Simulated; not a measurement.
# F6CrHg, r2SCAN: a self-consistent calculation at fixed positions

Program: an electronic-structure code (development build), plane waves with its own PAW datasets. The cell is strained, with displaced atoms. It was generated, and needn't be a real material.

## Input

Lengths are in Å, energies in eV and positions fractional. Keys for the starting density, mixing and convergence are left out.

```yaml
crystal:
  lattice:
    - [5.011419, -0.069273, -0.042156]
    - [-2.565702, 4.393485, 0.139406]
    - [0.000905, -2.779201, 4.498862]
  atoms:
    - { symbol: F, position: [0.263284, 0.883005, 0.802559] }
    - { symbol: F, position: [0.957439, 0.168948, 0.794959] }
    - { symbol: F, position: [0.63215, 0.555811, 0.762896] }
    - { symbol: F, position: [0.814186, 0.1456, 0.20855] }
    - { symbol: F, position: [0.107936, 0.84388, 0.231272] }
    - { symbol: F, position: [0.364977, 0.409996, 0.181156] }
    - { symbol: Cr, position: [0.972211, 0.000795, 0.975222] }
    - { symbol: Hg, position: [0.485424, 0.980386, 0.500597] }
kpoints:
  mp_grid: { grid: [5, 5, 4], shift: [0.0, 0.5, 0.0] }
magnetization:
  spin_polarized: false
scf:
  occupations: { method: fermi_dirac }
  lower_state_search: "off"
hamiltonian:
  pseudopotentials: { kind: paw }
  xc: r2scan
basis:
  ecutwfc: 500
```

## Result

- Free energy: -22066.0262 eV per cell, -2758.2533 eV per atom (its zero depends on the PAW datasets)
- Energy extrapolated to zero smearing: -22065.8699 eV per cell
- Valence electrons: 76
- k-points at the start of the run: 51
- Spin: not polarised

Electrons near each atom are the smooth valence density's integral over a sphere (radii in Å: F 0.96, Cr 1.40, Hg 1.40). The spheres may overlap, only waves up to 11 Å⁻¹ are summed, and the values aren't ionic charges.

| Atom | Electrons |
|---|---|
| F 1 | 6.78 |
| F 2 | 6.92 |
| F 3 | 6.76 |
| F 4 | 6.88 |
| F 5 | 6.77 |
| F 6 | 6.76 |
| Cr 7 | 17.09 |
| Hg 8 | 18.64 |

Long-wave Fourier components of the smooth valence density, as its integral over the cell times exp(-iG·r), in electrons:

| h k l | d, Å | Re | Im |
|---|---|---|---|
| 0 0 1 | 4.572 | 4.55 | 1.94 |
| 1 -1 0 | 4.235 | 0.20 | 2.16 |
| 1 0 0 | 4.112 | -0.21 | -2.46 |
| 0 1 -1 | 4.085 | 0.09 | -4.78 |
| 0 1 0 | 3.769 | 28.3 | -0.29 |
| 1 -1 1 | 3.632 | 26.4 | 4.80 |
| 1 0 -1 | 3.617 | 27.6 | 1.77 |
| 1 -1 -1 | 2.759 | 19.7 | 0.58 |
| 1 0 1 | 2.697 | 17.5 | 0.01 |
| 0 1 -2 | 2.625 | 19.1 | -4.68 |
| 1 -2 1 | 2.541 | 7.38 | 2.83 |
| 2 -1 0 | 2.505 | 3.44 | 8.39 |
| 1 1 -1 | 2.482 | 3.98 | 4.20 |
| 0 1 1 | 2.380 | -4.21 | -2.25 |

This state isn't known to be the ground state.
